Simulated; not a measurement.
# Zr4S3Ge4, r2SCAN: a self-consistent calculation at fixed positions

Program: an electronic-structure code (development build), plane waves with its own PAW datasets. The cell is a crystal's, with a point defect. It was generated, and needn't be a real material.

## Input

Lengths are in Å, energies in eV and positions fractional. Keys for the starting density, mixing and convergence are left out.

```yaml
crystal:
  lattice:
    - [6.835853, -0.366349, 0.033661]
    - [-0.183174, 3.478952, -0.029367]
    - [3.455148, -0.248121, 7.976187]
  atoms:
    - { symbol: Zr, position: [0.390313, 0.520445, 0.250958] }
    - { symbol: Zr, position: [0.899887, 0.555591, 0.261262] }
    - { symbol: Zr, position: [0.344048, 0.011654, 0.754527] }
    - { symbol: Zr, position: [0.886813, 0.98329, 0.72066] }
    - { symbol: S, position: [0.164591, 0.561367, 0.644169] }
    - { symbol: S, position: [0.075201, 0.034247, 0.371926] }
    - { symbol: S, position: [0.536565, 0.996671, 0.401093] }
    - { symbol: Ge, position: [0.991629, 0.117307, 0.977169] }
    - { symbol: Ge, position: [0.499667, 0.927396, 0.007073] }
    - { symbol: Ge, position: [0.247929, 0.458369, 0.024875] }
    - { symbol: Ge, position: [0.785713, 0.452566, 0.983128] }
kpoints:
  mp_grid: { grid: [3, 5, 3], shift: [0.5, 0.0, 0.5] }
magnetization:
  spin_polarized: false
scf:
  occupations: { method: fermi_dirac }
  lower_state_search: "off"
hamiltonian:
  pseudopotentials: { kind: paw }
  xc: r2scan
basis:
  ecutwfc: 500
```

## Result

- Free energy: -36712.5588 eV per cell, -3337.5053 eV per atom (its zero depends on the PAW datasets)
- Energy extrapolated to zero smearing: -36712.5097 eV per cell
- Valence electrons: 122
- k-points at the start of the run: 23
- Spin: not polarised

Electrons near each atom are the smooth valence density's integral over a sphere (radii in Å: Zr 1.40, S 1.32, Ge 1.40). The spheres may overlap, only waves up to 11 Å⁻¹ are summed, and the values aren't ionic charges.

| Atom | Electrons |
|---|---|
| Zr 1 | 10.44 |
| Zr 2 | 10.25 |
| Zr 3 | 10.33 |
| Zr 4 | 10.27 |
| S 5 | 5.79 |
| S 6 | 5.68 |
| S 7 | 5.50 |
| Ge 8 | 14.33 |
| Ge 9 | 13.69 |
| Ge 10 | 13.93 |
| Ge 11 | 14.05 |

Long-wave Fourier components of the smooth valence density, as its integral over the cell times exp(-iG·r), in electrons:

| h k l | d, Å | Re | Im |
|---|---|---|---|
| 0 0 1 | 7.958 | 38.4 | -2.26 |
| 1 0 1 | 6.277 | 0.48 | 7.71 |
| 1 0 0 | 6.240 | 7.39 | -7.35 |
| 1 0 2 | 4.202 | -7.90 | 4.93 |
| 1 0 -1 | 4.168 | 0.34 | -3.47 |
| 0 0 2 | 3.979 | 12.9 | 3.60 |
| 0 1 0 | 3.464 | 0.81 | -4.16 |
| 2 0 1 | 3.404 | -2.93 | 0.94 |
| 0 1 -1 | 3.195 | -8.54 | -28.5 |
| 1 -1 1 | 3.175 | -2.00 | 10.4 |
| 0 1 1 | 3.158 | -3.35 | 11.4 |
| 1 -1 0 | 3.152 | -3.92 | 11.7 |
| 2 0 2 | 3.139 | 1.40 | -9.78 |
| 2 0 0 | 3.120 | 5.50 | 22.8 |

This state isn't known to be the ground state.
